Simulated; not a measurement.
# IrCl2, a composed functional: a self-consistent calculation at fixed positions

Program: an electronic-structure code (development build), plane waves with its own PAW datasets. The system is an isolated atom, molecule or cluster in a periodic box.

## Input

Lengths are in Å, energies in eV and positions fractional. Keys for the starting density, mixing and convergence are left out.

```yaml
crystal:
  lattice:
    - [12.991718, 0.0, 0.0]
    - [0.0, 14.434854, 0.0]
    - [0.0, 0.0, 12.712609]
  atoms:
    - { symbol: Ir, position: [0.500555782, 0.500582989, 0.500713282], spin: 1 }
    - { symbol: Cl, position: [0.420766071, 0.378699665, 0.569995891] }
    - { symbol: Cl, position: [0.579233929, 0.621300335, 0.430004109] }
kpoints:
  mp_grid: { grid: [1, 1, 1], shift: [0.0, 0.0, 0.0] }
magnetization:
  spin_polarized: true
scf:
  occupations: { method: fermi_dirac }
hamiltonian:
  pseudopotentials: { kind: paw }
  xc:
    exchange: { pbe: { weight: 1.0, kappa: 0.514, mu: 0.2443 } }
    correlation: { pbe: { weight: 1.0, beta: 0.0476 } }
total_charge: 1
basis:
  ecutwfc: 420
```

## Result

- Free energy: -14125.1422 eV per cell, -4708.3807 eV per atom (its zero depends on the PAW datasets)
- Energy extrapolated to zero smearing: -14125.0488 eV per cell
- Valence electrons: 30
- k-points at the start of the run: 1
- Spin: collinear
- Total spin moment of the cell: about 3.4 μB

Electrons near each atom are the smooth valence density's integral over a sphere (radii in Å: Ir 1.40, Cl 1.28). The spheres may overlap, only waves up to 11 Å⁻¹ are summed, and the values aren't ionic charges. The spin moments are the program's own, from other spheres that don't overlap.

| Atom | Electrons | Spin moment, μB |
|---|---|---|
| Ir 1 | 15.46 | 1.67 |
| Cl 2 | 6.08 | 0.26 |
| Cl 3 | 6.09 | 0.26 |

Long-wave Fourier components of the smooth valence density, as its integral over the cell times exp(-iG·r), in electrons:

| h k l | d, Å | Re | Im |
|---|---|---|---|
| 0 1 0 | 14.435 | -25.6 | 0.06 |
| 1 0 0 | 12.992 | -27.4 | 0.05 |
| 0 0 1 | 12.713 | -27.7 | 0.07 |
| 1 1 0 | 9.657 | 19.5 | -0.11 |
| 1 -1 0 | 9.657 | 27.8 | 0.00 |
| 0 1 1 | 9.540 | 27.6 | -0.12 |
| 0 1 -1 | 9.540 | 20.2 | 0.01 |
| 1 0 1 | 9.086 | 28.0 | -0.12 |
| 1 0 -1 | 9.086 | 22.9 | 0.02 |
| 1 1 1 | 7.690 | -23.4 | 0.17 |
| 1 1 -1 | 7.690 | -13.6 | 0.04 |
| 1 -1 1 | 7.690 | -24.4 | 0.07 |
| 1 -1 -1 | 7.690 | -27.1 | -0.07 |
| 0 2 0 | 7.217 | 15.5 | -0.11 |

This state isn't known to be the ground state.
